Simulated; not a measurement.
# Y3Ag3Ge3, r2SCAN: a self-consistent calculation at fixed positions

Program: an electronic-structure code (development build), plane waves with its own PAW datasets. The cell is a slab in vacuum. It was generated, and needn't be a real material.

## Input

Lengths are in Å, energies in eV and positions fractional. Keys for the starting density, mixing and convergence are left out.

```yaml
crystal:
  lattice:
    - [7.088872, 0.0, 0.0]
    - [-0.048128, -4.30315, 0.0]
    - [0.0, 0.0, 14.191178]
  atoms:
    - { symbol: "Y", position: [0.91207, 0.481696, 0.302727] }
    - { symbol: "Y", position: [0.583882, 0.498758, 0.12875] }
    - { symbol: "Y", position: [0.432415, 0.518195, 0.360632] }
    - { symbol: Ag, position: [0.288685, 0.982741, 0.028958] }
    - { symbol: Ag, position: [0.927393, 0.994186, 0.110801] }
    - { symbol: Ag, position: [0.286044, 0.031751, 0.249663] }
    - { symbol: Ge, position: [0.155044, 0.006614, 0.405352] }
    - { symbol: Ge, position: [0.702596, 0.011175, 0.280244] }
    - { symbol: Ge, position: [0.168433, 0.517163, 0.12863] }
kpoints:
  mp_grid: { grid: [3, 4, 1], shift: [0.5, 0.5, 0.0] }
magnetization:
  spin_polarized: false
scf:
  occupations: { method: fermi_dirac }
  lower_state_search: "off"
hamiltonian:
  pseudopotentials: { kind: paw }
  xc: r2scan
basis:
  ecutwfc: 500
```

## Result

- Free energy: -47299.1020 eV per cell, -5255.4558 eV per atom (its zero depends on the PAW datasets)
- Energy extrapolated to zero smearing: -47298.9922 eV per cell
- Valence electrons: 132
- k-points at the start of the run: 6
- Spin: not polarised

Electrons near each atom are the smooth valence density's integral over a sphere (radii in Å: Y 1.40, Ag 1.40, Ge 1.40). The spheres may overlap, only waves up to 11 Å⁻¹ are summed, and the values aren't ionic charges.

| Atom | Electrons |
|---|---|
| Y 1 | 8.98 |
| Y 2 | 8.74 |
| Y 3 | 8.86 |
| Ag 4 | 18.01 |
| Ag 5 | 18.03 |
| Ag 6 | 18.25 |
| Ge 7 | 12.95 |
| Ge 8 | 13.16 |
| Ge 9 | 12.94 |

Long-wave Fourier components of the smooth valence density, as its integral over the cell times exp(-iG·r), in electrons:

| h k l | d, Å | Re | Im |
|---|---|---|---|
| 0 0 1 | 14.191 | 25.2 | -90.6 |
| 0 0 2 | 7.096 | -15.5 | -14.0 |
| 1 0 0 | 7.088 | 9.06 | -30.4 |
| 1 0 1 | 6.341 | -7.89 | -13.3 |
| 1 0 -1 | 6.341 | 16.2 | -2.38 |
| 1 0 2 | 5.015 | 5.17 | -24.6 |
| 1 0 -2 | 5.015 | 4.11 | -4.82 |
| 0 0 3 | 4.730 | 13.1 | -20.0 |
| 0 1 0 | 4.303 | 36.0 | -0.97 |
| 0 1 1 | 4.118 | 6.15 | -16.4 |
| 0 1 -1 | 4.118 | 11.6 | 22.7 |
| 1 0 3 | 3.935 | -23.3 | -21.9 |
| 1 0 -3 | 3.935 | 2.65 | 9.06 |
| 1 -1 0 | 3.697 | 8.97 | -14.2 |

This state isn't known to be the ground state.
